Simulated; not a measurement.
# Au2ClSi2, r2SCAN: a self-consistent calculation at fixed positions

Program: an electronic-structure code (development build), plane waves with its own PAW datasets. The cell is a known structure type with other elements put in, then strained and with its atoms displaced. It was generated, and needn't be a real material.

## Input

Lengths are in Å, energies in eV and positions fractional. Keys for the starting density, mixing and convergence are left out.

```yaml
crystal:
  lattice:
    - [0.018924, 4.217114, 0.001698]
    - [4.335158, 0.018924, 0.020819]
    - [2.152887, 2.116049, -5.082381]
  atoms:
    - { symbol: Au, position: [0.752473, 0.233621, 0.502421] }
    - { symbol: Au, position: [0.242299, 0.736401, 0.501892] }
    - { symbol: Cl, position: [0.000579, 0.976544, 0.004392] }
    - { symbol: Si, position: [0.364016, 0.344908, 0.263717] }
    - { symbol: Si, position: [0.649334, 0.630809, 0.720439] }
kpoints:
  mp_grid: { grid: [5, 5, 4], shift: [0.0, 0.0, 0.0] }
magnetization:
  spin_polarized: false
scf:
  occupations: { method: fermi_dirac }
  lower_state_search: "off"
hamiltonian:
  pseudopotentials: { kind: paw }
  xc: r2scan
basis:
  ecutwfc: 500
```

## Result

- Free energy: -28687.7463 eV per cell, -5737.5493 eV per atom (its zero depends on the PAW datasets)
- Energy extrapolated to zero smearing: -28687.7228 eV per cell
- Valence electrons: 53
- k-points at the start of the run: 51
- Spin: not polarised

Electrons near each atom are the smooth valence density's integral over a sphere (radii in Å: Au 1.40, Cl 1.28, Si 1.40). The spheres may overlap, only waves up to 11 Å⁻¹ are summed, and the values aren't ionic charges.

| Atom | Electrons |
|---|---|
| Au 1 | 18.14 |
| Au 2 | 18.15 |
| Cl 3 | 6.17 |
| Si 4 | 3.40 |
| Si 5 | 3.57 |

Long-wave Fourier components of the smooth valence density, as its integral over the cell times exp(-iG·r), in electrons:

| h k l | d, Å | Re | Im |
|---|---|---|---|
| 0 0 1 | 5.093 | -26.7 | 0.26 |
| 0 1 0 | 4.003 | 2.71 | 0.56 |
| 0 1 1 | 3.975 | 2.04 | 0.23 |
| 1 0 0 | 3.897 | 3.42 | 0.10 |
| 1 0 1 | 3.895 | 1.33 | -0.18 |
| 1 1 1 | 3.036 | -17.8 | -1.70 |
| 1 -1 0 | 3.009 | -17.8 | 1.03 |
| 0 1 -1 | 2.686 | 3.90 | 0.54 |
| 0 1 2 | 2.661 | 4.13 | 0.46 |
| 1 0 -1 | 2.646 | 3.33 | -0.04 |
| 1 0 2 | 2.644 | 4.66 | -0.13 |
| 1 1 0 | 2.616 | 22.8 | 2.65 |
| 1 1 2 | 2.600 | 22.9 | 1.94 |
| 1 -1 1 | 2.598 | 22.7 | -2.31 |

This state isn't known to be the ground state.
